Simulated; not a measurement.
# SeRb2Br6, LDA: a self-consistent calculation at fixed positions

Program: an electronic-structure code (development build), plane waves with its own PAW datasets. The cell is a known structure type with other elements put in, at an estimated volume. It was generated, and needn't be a real material.

## Input

Lengths are in Å, energies in eV and positions fractional. Keys for the starting density, mixing and convergence are left out.

```yaml
crystal:
  lattice:
    - [0.0, 5.159582, 5.159582]
    - [5.159582, 0.0, 5.159582]
    - [5.159582, 5.159582, 0.0]
  atoms:
    - { symbol: Se, position: [0.0, 0.0, 0.0] }
    - { symbol: Rb, position: [0.25, 0.25, 0.25] }
    - { symbol: Rb, position: [0.75, 0.75, 0.75] }
    - { symbol: Br, position: [0.76, 0.24, 0.24] }
    - { symbol: Br, position: [0.24, 0.76, 0.24] }
    - { symbol: Br, position: [0.24, 0.76, 0.76] }
    - { symbol: Br, position: [0.76, 0.24, 0.76] }
    - { symbol: Br, position: [0.24, 0.24, 0.76] }
    - { symbol: Br, position: [0.76, 0.76, 0.24] }
kpoints:
  mp_grid: { grid: [3, 3, 3], shift: [0.0, 0.0, 0.0] }
magnetization:
  spin_polarized: false
scf:
  occupations: { method: fermi_dirac, width: 0.0153 }
  lower_state_search: "off"
hamiltonian:
  pseudopotentials: { kind: paw }
  xc: lda
basis:
  ecutwfc: 420
```

## Result

- Free energy: -27896.1602 eV per cell, -3099.5734 eV per atom (its zero depends on the PAW datasets)
- Energy extrapolated to zero smearing: -27896.1602 eV per cell
- Valence electrons: 76
- k-points at the start of the run: 4
- Spin: not polarised

Electrons near each atom are the smooth valence density's integral over a sphere (radii in Å: Se 1.40, Rb 1.40, Br 1.40). The spheres may overlap, only waves up to 11 Å⁻¹ are summed, and the values aren't ionic charges.

| Atom | Electrons |
|---|---|
| Se 1 | 15.04 |
| Rb 2 | 7.42 |
| Rb 3 | 7.42 |
| Br 4 | 6.07 |
| Br 5 | 6.07 |
| Br 6 | 6.07 |
| Br 7 | 6.07 |
| Br 8 | 6.07 |
| Br 9 | 6.07 |

Long-wave Fourier components of the smooth valence density, as its integral over the cell times exp(-iG·r), in electrons:

| h k l | d, Å | Re | Im |
|---|---|---|---|
| 0 0 1 | 5.958 | 16.2 | 0.00 |
| 0 1 0 | 5.958 | 16.2 | 0.00 |
| 1 0 0 | 5.958 | 16.2 | 0.00 |
| 1 1 1 | 5.958 | 16.2 | 0.00 |
| 0 1 1 | 5.160 | 10.8 | 0.00 |
| 1 0 1 | 5.160 | 10.8 | 0.00 |
| 1 1 0 | 5.160 | 10.8 | 0.00 |
| 0 1 -1 | 3.648 | 14.5 | 0.00 |
| 1 0 -1 | 3.648 | 14.5 | 0.00 |
| 1 1 2 | 3.648 | 14.5 | 0.00 |
| 1 2 1 | 3.648 | 14.5 | 0.00 |
| 1 -1 0 | 3.648 | 14.5 | 0.00 |
| 2 1 1 | 3.648 | 14.5 | 0.00 |
| 0 1 2 | 3.111 | 10.5 | 0.00 |

This state isn't known to be the ground state.
